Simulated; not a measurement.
# La2NiO4, PBE: a self-consistent calculation at fixed positions

Program: an electronic-structure code (development build), plane waves with its own PAW datasets. The cell is disordered. It was generated, and needn't be a real material.

## Input

Lengths are in Å, energies in eV and positions fractional. Keys for the starting density, mixing and convergence are left out.

```yaml
crystal:
  lattice:
    - [4.361521, 1.010646, 2.285059]
    - [0.944957, 5.490538, 1.073442]
    - [-0.744193, 0.599538, 3.968596]
  atoms:
    - { symbol: La, position: [0.764001, 0.143488, 0.838086] }
    - { symbol: La, position: [0.064272, 0.514516, 0.923526] }
    - { symbol: Ni, position: [0.504636, 0.883984, 0.613273] }
    - { symbol: O, position: [0.516439, 0.582513, 0.453547] }
    - { symbol: O, position: [0.930873, 0.791096, 0.359563] }
    - { symbol: O, position: [0.232032, 0.81616, 0.069162] }
    - { symbol: O, position: [0.212598, 0.241365, 0.475823] }
kpoints:
  mp_grid: { grid: [4, 4, 5], shift: [0.0, 0.5, 0.0] }
magnetization:
  spin_polarized: false
scf:
  occupations: { method: fermi_dirac }
  lower_state_search: "off"
hamiltonian:
  pseudopotentials: { kind: paw }
  xc: pbe
basis:
  ecutwfc: 420
```

## Result

- Free energy: -20609.7115 eV per cell, -2944.2445 eV per atom (its zero depends on the PAW datasets)
- Energy extrapolated to zero smearing: -20609.6719 eV per cell
- Valence electrons: 64
- k-points at the start of the run: 40
- Spin: not polarised

Electrons near each atom are the smooth valence density's integral over a sphere (radii in Å: La 1.40, Ni 1.38, O 0.95). The spheres may overlap, only waves up to 11 Å⁻¹ are summed, and the values aren't ionic charges.

| Atom | Electrons |
|---|---|
| La 1 | 8.34 |
| La 2 | 8.35 |
| Ni 3 | 18.06 |
| O 4 | 5.55 |
| O 5 | 5.66 |
| O 6 | 5.58 |
| O 7 | 5.64 |

Long-wave Fourier components of the smooth valence density, as its integral over the cell times exp(-iG·r), in electrons:

| h k l | d, Å | Re | Im |
|---|---|---|---|
| 0 1 0 | 5.043 | 8.29 | 13.2 |
| 1 0 0 | 4.441 | -7.70 | -3.24 |
| 1 1 0 | 4.178 | -8.86 | -4.51 |
| 0 0 1 | 3.807 | -11.9 | 9.06 |
| 1 1 1 | 3.515 | 16.8 | 3.07 |
| 0 1 1 | 3.359 | -3.83 | 1.55 |
| 1 0 1 | 3.261 | 11.5 | -10.1 |
| 1 -1 0 | 2.854 | -8.48 | 9.96 |
| 0 1 -1 | 2.795 | -6.30 | -10.7 |
| 1 2 0 | 2.649 | -0.62 | -4.46 |
| 1 0 -1 | 2.623 | 16.5 | 7.72 |
| 1 2 1 | 2.613 | 26.1 | 7.72 |
| 0 2 0 | 2.522 | -4.09 | 10.0 |
| 1 1 -1 | 2.413 | 5.60 | 13.9 |

This state isn't known to be the ground state.
